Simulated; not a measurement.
# B2Os3Lu, PBE with spin-orbit coupling: a self-consistent calculation at fixed positions

Program: an electronic-structure code (development build), plane waves with its own PAW datasets. The cell is strained, with displaced atoms. It was generated, and needn't be a real material.

## Input

Lengths are in Å, energies in eV and positions fractional. Keys for the starting density, mixing and convergence are left out.

```yaml
crystal:
  lattice:
    - [5.561884, 0.004846, 0.010711]
    - [-2.776746, 4.660253, 0.005751]
    - [0.006016, 0.007204, 3.137058]
  atoms:
    - { symbol: B, position: [0.31833, 0.662665, 0.049702] }
    - { symbol: B, position: [0.66559, 0.36185, 0.008917] }
    - { symbol: Os, position: [0.512518, 0.986929, 0.485791], spin: 2, spin_axis: [-0.96773, 0.2029, 0.14942] }
    - { symbol: Os, position: [0.491239, 0.511919, 0.448431], spin: 2, spin_axis: [-0.96773, 0.2029, 0.14942] }
    - { symbol: Os, position: [0.01191, 0.505279, 0.498005], spin: 2, spin_axis: [-0.96773, 0.2029, 0.14942] }
    - { symbol: Lu, position: [0.013966, 0.988769, 0.028843] }
kpoints:
  mp_grid: { grid: [4, 4, 6], shift: [0.0, 0.5, 0.5] }
magnetization:
  noncollinear: true
  spin_orbit: true
scf:
  occupations: { method: gaussian, width: 0.0227 }
hamiltonian:
  pseudopotentials: { kind: paw_fr }
  xc: pbe
basis:
  ecutwfc: 420
```

## Result

- Free energy: -49303.6558 eV per cell, -8217.2760 eV per atom (its zero depends on the PAW datasets)
- Energy extrapolated to zero smearing: -49303.6555 eV per cell
- Valence electrons: 79
- k-points at the start of the run: 96
- Spin: spinor wavefunctions, with every site's spin moment under 0.01 μB

Electrons near each atom are the smooth valence density's integral over a sphere (radii in Å: B 1.15, Os 1.40, Lu 1.40). The spheres may overlap, only waves up to 11 Å⁻¹ are summed, and the values aren't ionic charges.

| Atom | Electrons |
|---|---|
| B 1 | 3.61 |
| B 2 | 3.09 |
| Os 3 | 15.16 |
| Os 4 | 15.31 |
| Os 5 | 15.21 |
| Lu 6 | 22.94 |

Long-wave Fourier components of the smooth valence density, as its integral over the cell times exp(-iG·r), in electrons:

| h k l | d, Å | Re | Im |
|---|---|---|---|
| 1 0 0 | 4.780 | 6.37 | -2.63 |
| 1 -1 0 | 4.773 | 6.30 | 0.63 |
| 0 1 0 | 4.663 | 5.87 | 4.08 |
| 0 0 1 | 3.137 | -7.67 | -7.84 |
| 2 -1 0 | 2.781 | 9.72 | -6.09 |
| 1 1 0 | 2.715 | 10.2 | 0.35 |
| 1 -2 0 | 2.711 | 10.1 | -2.94 |
| 1 0 1 | 2.630 | 21.1 | -0.50 |
| 1 -1 1 | 2.623 | 22.7 | -9.41 |
| 1 -1 -1 | 2.620 | 22.2 | -0.86 |
| 1 0 -1 | 2.616 | 22.3 | -1.46 |
| 0 1 1 | 2.608 | 22.2 | -0.97 |
| 0 1 -1 | 2.597 | 20.7 | 0.39 |
| 2 0 0 | 2.390 | 33.7 | -3.98 |

This state isn't known to be the ground state.
